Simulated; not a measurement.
# Cu2ZnCrS4, r2SCAN: a self-consistent calculation at fixed positions

Program: an electronic-structure code (development build), plane waves with its own PAW datasets. The cell is a known structure type with other elements put in, at an estimated volume. It was generated, and needn't be a real material.

## Input

Lengths are in Å, energies in eV and positions fractional. Keys for the starting density, mixing and convergence are left out.

```yaml
crystal:
  lattice:
    - [0.0, 5.21261835, 0.0]
    - [5.21261835, 0.0, 0.0]
    - [2.60630967, 2.60630967, -5.20360188]
  atoms:
    - { symbol: Cu, position: [0.0, 0.0, 0.0] }
    - { symbol: Cu, position: [0.75, 0.25, 0.5] }
    - { symbol: Zn, position: [0.25, 0.75, 0.5] }
    - { symbol: Cr, position: [0.5, 0.5, 0.0] }
    - { symbol: S, position: [0.37161, 0.88441, 0.74358] }
    - { symbol: S, position: [0.11559, 0.11519, 0.25642] }
    - { symbol: S, position: [0.88481, 0.37201, 0.74358] }
    - { symbol: S, position: [0.62799, 0.62839, 0.25642] }
kpoints:
  mp_grid: { grid: [4, 4, 4], shift: [0.0, 0.0, 0.5] }
magnetization:
  spin_polarized: true
scf:
  occupations: { method: fermi_dirac, width: 0.0416 }
hamiltonian:
  pseudopotentials: { kind: paw }
  xc: r2scan
basis:
  ecutwfc: 500
```

## Result

- Free energy: -23598.8397 eV per cell, -2949.8550 eV per atom (its zero depends on the PAW datasets)
- Energy extrapolated to zero smearing: -23598.8344 eV per cell
- Valence electrons: 88
- k-points at the start of the run: 12
- Spin: collinear
- Total spin moment of the cell: about 2.0 μB

Electrons near each atom are the smooth valence density's integral over a sphere (radii in Å: Cu 1.40, Zn 1.40, Cr 1.40, S 1.32). The spheres may overlap, only waves up to 11 Å⁻¹ are summed, and the values aren't ionic charges. The spin moments are the program's own, from other spheres that don't overlap.

| Atom | Electrons | Spin moment, μB |
|---|---|---|
| Cu 1 | 18.95 | -0.18 |
| Cu 2 | 18.97 | -0.17 |
| Zn 3 | 11.83 | 0.00 |
| Cr 4 | 13.38 | 2.52 |
| S 5 | 5.59 | -0.10 |
| S 6 | 5.59 | -0.10 |
| S 7 | 5.59 | -0.10 |
| S 8 | 5.59 | -0.10 |

Long-wave Fourier components of the smooth valence density, as its integral over the cell times exp(-iG·r), in electrons:

| h k l | d, Å | Re | Im |
|---|---|---|---|
| 0 0 1 | 5.204 | 0.78 | 0.00 |
| 0 1 1 | 4.661 | 5.78 | 6.70 |
| 1 0 1 | 4.661 | 5.78 | -6.70 |
| 0 1 0 | 4.661 | 5.78 | -6.70 |
| 1 0 0 | 4.661 | 5.78 | 6.70 |
| 1 1 1 | 3.686 | 1.15 | 0.00 |
| 1 -1 0 | 3.686 | 1.15 | 0.00 |
| 1 1 0 | 3.008 | 46.9 | -10.6 |
| 1 1 2 | 3.008 | 46.9 | 10.6 |
| 1 -1 1 | 3.008 | 46.9 | -10.6 |
| 1 -1 -1 | 3.008 | 46.9 | 10.6 |
| 0 1 2 | 2.888 | 4.98 | -6.08 |
| 0 1 -1 | 2.888 | 4.98 | 6.08 |
| 1 0 2 | 2.888 | 4.98 | 6.08 |

This state isn't known to be the ground state.
